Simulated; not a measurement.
# F10K4S2, PBE: a self-consistent calculation at fixed positions

Program: an electronic-structure code (development build), plane waves with its own PAW datasets. The cell is a known structure type with other elements put in, then strained and with its atoms displaced. It was generated, and needn't be a real material.

## Input

Lengths are in Å, energies in eV and positions fractional. Keys for the starting density, mixing and convergence are left out.

```yaml
crystal:
  lattice:
    - [6.070709, -0.083348, -0.003102]
    - [3.126592, -6.685787, -0.036855]
    - [0.003224, -0.033527, -6.369734]
  atoms:
    - { symbol: F, position: [0.335426, 0.805004, 0.019725] }
    - { symbol: F, position: [0.669481, 0.206916, 0.50931] }
    - { symbol: F, position: [0.077719, 0.211032, 0.961031] }
    - { symbol: F, position: [0.886645, 0.788335, 0.459734] }
    - { symbol: F, position: [0.704099, 0.21675, 0.965347] }
    - { symbol: F, position: [0.329118, 0.783292, 0.457409] }
    - { symbol: F, position: [0.906156, 0.77444, 0.030328] }
    - { symbol: F, position: [0.110985, 0.223032, 0.511463] }
    - { symbol: K, position: [0.585896, 0.848631, 0.759704] }
    - { symbol: K, position: [0.433155, 0.138664, 0.245009] }
    - { symbol: K, position: [0.245441, 0.505585, 0.760642] }
    - { symbol: K, position: [0.72164, 0.490102, 0.284111] }
    - { symbol: S, position: [0.915747, 0.158827, 0.759584] }
    - { symbol: S, position: [0.06819, 0.809759, 0.265832] }
    - { symbol: F, position: [0.749388, 0.47475, 0.729218] }
    - { symbol: F, position: [0.223977, 0.54635, 0.256661] }
kpoints:
  mp_grid: { grid: [4, 3, 3], shift: [0.0, 0.5, 0.5] }
magnetization:
  spin_polarized: false
scf:
  occupations: { method: fermi_dirac, width: 0.0731 }
  lower_state_search: "off"
hamiltonian:
  pseudopotentials: { kind: paw }
  xc: pbe
basis:
  ecutwfc: 420
```

## Result

- Free energy: -16040.3491 eV per cell, -1002.5218 eV per atom (its zero depends on the PAW datasets)
- Energy extrapolated to zero smearing: -16040.2650 eV per cell
- Valence electrons: 118
- k-points at the start of the run: 19
- Spin: not polarised

Electrons near each atom are the smooth valence density's integral over a sphere (radii in Å: F 0.96, K 1.40, S 1.32). The spheres may overlap, only waves up to 11 Å⁻¹ are summed, and the values aren't ionic charges.

| Atom | Electrons |
|---|---|
| F 1 | 6.65 |
| F 2 | 6.66 |
| F 3 | 6.71 |
| F 4 | 6.73 |
| F 5 | 6.72 |
| F 6 | 6.66 |
| F 7 | 6.68 |
| F 8 | 6.65 |
| K 9 | 7.92 |
| K 10 | 7.89 |
| K 11 | 7.80 |
| K 12 | 7.83 |
| S 13 | 5.56 |
| S 14 | 5.85 |
| F 15 | 6.67 |
| F 16 | 6.72 |

Long-wave Fourier components of the smooth valence density, as its integral over the cell times exp(-iG·r), in electrons:

| h k l | d, Å | Re | Im |
|---|---|---|---|
| 0 1 0 | 6.642 | -2.36 | 1.19 |
| 0 0 1 | 6.370 | -1.90 | -1.26 |
| 1 1 0 | 5.578 | 6.79 | -0.75 |
| 1 0 0 | 5.464 | 4.51 | 2.45 |
| 0 1 1 | 4.622 | 9.84 | 0.18 |
| 0 1 -1 | 4.573 | -4.18 | 1.27 |
| 1 1 1 | 4.207 | 11.9 | -1.09 |
| 1 1 -1 | 4.186 | -9.90 | -0.35 |
| 1 0 -1 | 4.154 | 11.6 | -1.77 |
| 1 0 1 | 4.140 | -8.36 | -0.34 |
| 1 2 0 | 3.625 | -13.1 | -2.78 |
| 1 -1 0 | 3.531 | -11.0 | 1.11 |
| 0 2 0 | 3.321 | -25.1 | -1.34 |
| 0 0 2 | 3.185 | 4.89 | 8.58 |

This state isn't known to be the ground state.
